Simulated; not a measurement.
# S4Na2Cr2, r2SCAN: a self-consistent calculation at fixed positions

Program: an electronic-structure code (development build), plane waves with its own PAW datasets. The cell is strained, with displaced atoms. It was generated, and needn't be a real material.

## Input

Lengths are in Å, energies in eV and positions fractional. Keys for the starting density, mixing and convergence are left out.

```yaml
crystal:
  lattice:
    - [5.250586, 3.067607, 0.018308]
    - [-1.718029, 3.011892, 0.010963]
    - [1.757021, 1.050002, 6.522586]
  atoms:
    - { symbol: S, position: [0.220246, 0.482605, 0.785338] }
    - { symbol: S, position: [0.7217, 0.021074, 0.798154] }
    - { symbol: S, position: [0.25754, 0.01624, 0.213815] }
    - { symbol: S, position: [0.739069, 0.435449, 0.221461] }
    - { symbol: Na, position: [0.9783, 0.520431, 0.546054] }
    - { symbol: Na, position: [0.503571, 0.974987, 0.491049] }
    - { symbol: Cr, position: [0.023988, 0.048638, 0.984123] }
    - { symbol: Cr, position: [0.523663, 0.48768, 0.978134] }
kpoints:
  mp_grid: { grid: [3, 5, 3], shift: [0.5, 0.0, 0.0] }
magnetization:
  spin_polarized: false
scf:
  occupations: { method: fermi_dirac }
  lower_state_search: "off"
hamiltonian:
  pseudopotentials: { kind: paw }
  xc: r2scan
basis:
  ecutwfc: 500
```

## Result

- Free energy: -13370.6930 eV per cell, -1671.3366 eV per atom (its zero depends on the PAW datasets)
- Energy extrapolated to zero smearing: -13370.4985 eV per cell
- Valence electrons: 70
- k-points at the start of the run: 23
- Spin: not polarised

Electrons near each atom are the smooth valence density's integral over a sphere (radii in Å: S 1.32, Na 1.40, Cr 1.40). The spheres may overlap, only waves up to 11 Å⁻¹ are summed, and the values aren't ionic charges.

| Atom | Electrons |
|---|---|
| S 1 | 5.55 |
| S 2 | 5.60 |
| S 3 | 5.34 |
| S 4 | 5.38 |
| Na 5 | 8.43 |
| Na 6 | 8.42 |
| Cr 7 | 13.45 |
| Cr 8 | 13.47 |

Long-wave Fourier components of the smooth valence density, as the integral over the cell of the density times exp(-iG·r), in electrons:

| h k l | d, Å | Re | Im |
|---|---|---|---|
| 0 0 1 | 6.516 | 13.7 | 4.66 |
| 1 0 0 | 5.796 | -0.60 | 1.26 |
| 1 0 1 | 5.177 | 0.01 | 1.72 |
| 1 0 -1 | 3.798 | 0.52 | -3.57 |
| 0 1 0 | 3.467 | -0.24 | -4.34 |
| 1 0 2 | 3.298 | -1.04 | -4.18 |
| 0 0 2 | 3.258 | 20.7 | 2.28 |
| 0 1 1 | 3.069 | -0.74 | -8.81 |
| 0 1 -1 | 3.053 | 0.24 | -2.97 |
| 2 0 1 | 3.007 | 4.47 | -3.52 |
| 1 1 0 | 2.986 | 4.32 | -5.53 |
| 1 -1 0 | 2.965 | 3.55 | -1.16 |
| 2 0 0 | 2.898 | 20.7 | -5.96 |
| 1 1 1 | 2.897 | 21.0 | -4.49 |

This state isn't known to be the ground state. Spin polarisation was switched off, and a magnetic state may lie much lower.
